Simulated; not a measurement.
# Cr2F6K2, PBE +U: a self-consistent calculation at fixed positions

Program: an electronic-structure code (development build), plane waves with its own PAW datasets. The cell is a known structure type with other elements put in, at an estimated volume. It was generated, and needn't be a real material.

## Input

Lengths are in Å, energies in eV and positions fractional. Keys for the starting density, mixing and convergence are left out.

```yaml
crystal:
  lattice:
    - [4.22350073, 0.0, 0.0]
    - [0.0, 4.22350073, 0.0]
    - [0.0, 0.0, 8.44700146]
  symmetry: { detect: false, time_reversal: true }
  atoms:
    - { symbol: Cr, position: [0.0, 0.0, 0.0], spin: 4.0 }
    - { symbol: Cr, position: [0.0, 0.0, 0.5], spin: 4.0 }
    - { symbol: F, position: [0.5, 0.0, 0.0] }
    - { symbol: F, position: [0.5, 0.0, 0.5] }
    - { symbol: F, position: [0.0, 0.5, 0.0] }
    - { symbol: F, position: [0.0, 0.5, 0.5] }
    - { symbol: F, position: [0.0, 0.0, 0.25] }
    - { symbol: F, position: [0.0, 0.0, 0.75] }
    - { symbol: K, position: [0.5, 0.5, 0.25] }
    - { symbol: K, position: [0.5, 0.5, 0.75] }
kpoints:
  mp_grid: { grid: [4, 4, 2], shift: [0.0, 0.0, 0.0] }
magnetization:
  spin_polarized: true
scf:
  occupations: { method: fermi_dirac }
hamiltonian:
  pseudopotentials: { kind: paw }
  xc: pbe
  hubbard:
    projectors: all-electron-ortho-atomic
    sites: [{ species: Cr, l: d, u_eff: 4.73 }]
basis:
  ecutwfc: 420
```

## Result

- Free energy: -14686.3507 eV per cell, -1468.6351 eV per atom (its zero depends on the PAW datasets)
- Energy extrapolated to zero smearing: -14686.3471 eV per cell
- Valence electrons: 88
- k-points at the start of the run: 20
- Spin: collinear
- Total spin moment of the cell: about 8.0 μB

Electrons near each atom are the smooth valence density's integral over a sphere (radii in Å: Cr 1.40, F 0.96, K 1.40). The spheres may overlap, only waves up to 11 Å⁻¹ are summed, and the values aren't ionic charges. The spin moments are the program's own, from other spheres that don't overlap.

| Atom | Electrons | Spin moment, μB |
|---|---|---|
| Cr 1 | 13.13 | 3.26 |
| Cr 2 | 13.11 | 3.26 |
| F 3 | 6.73 | 0.04 |
| F 4 | 6.72 | 0.01 |
| F 5 | 6.73 | 0.04 |
| F 6 | 6.72 | 0.01 |
| F 7 | 6.72 | 0.02 |
| F 8 | 6.72 | 0.02 |
| K 9 | 7.80 | 0.00 |
| K 10 | 7.80 | 0.00 |

Long-wave Fourier components of the smooth valence density, as its integral over the cell times exp(-iG·r), in electrons:

| h k l | d, Å | Re | Im |
|---|---|---|---|
| 0 0 1 | 8.447 | 0.07 | 0.00 |
| 0 0 2 | 4.223 | 21.8 | 0.00 |
| 0 1 0 | 4.223 | 21.8 | 0.00 |
| 1 0 0 | 4.223 | 21.8 | 0.00 |
| 0 1 2 | 2.986 | 17.6 | 0.00 |
| 0 1 -2 | 2.986 | 17.6 | 0.00 |
| 1 0 2 | 2.986 | 17.6 | 0.00 |
| 1 0 -2 | 2.986 | 17.6 | 0.00 |
| 1 1 0 | 2.986 | 17.6 | 0.00 |
| 1 -1 0 | 2.986 | 17.6 | 0.00 |
| 0 0 3 | 2.816 | 0.21 | 0.00 |
| 1 1 1 | 2.816 | -0.09 | 0.00 |
| 1 1 -1 | 2.816 | -0.09 | 0.00 |
| 1 -1 1 | 2.816 | -0.09 | 0.00 |

This state isn't known to be the ground state.
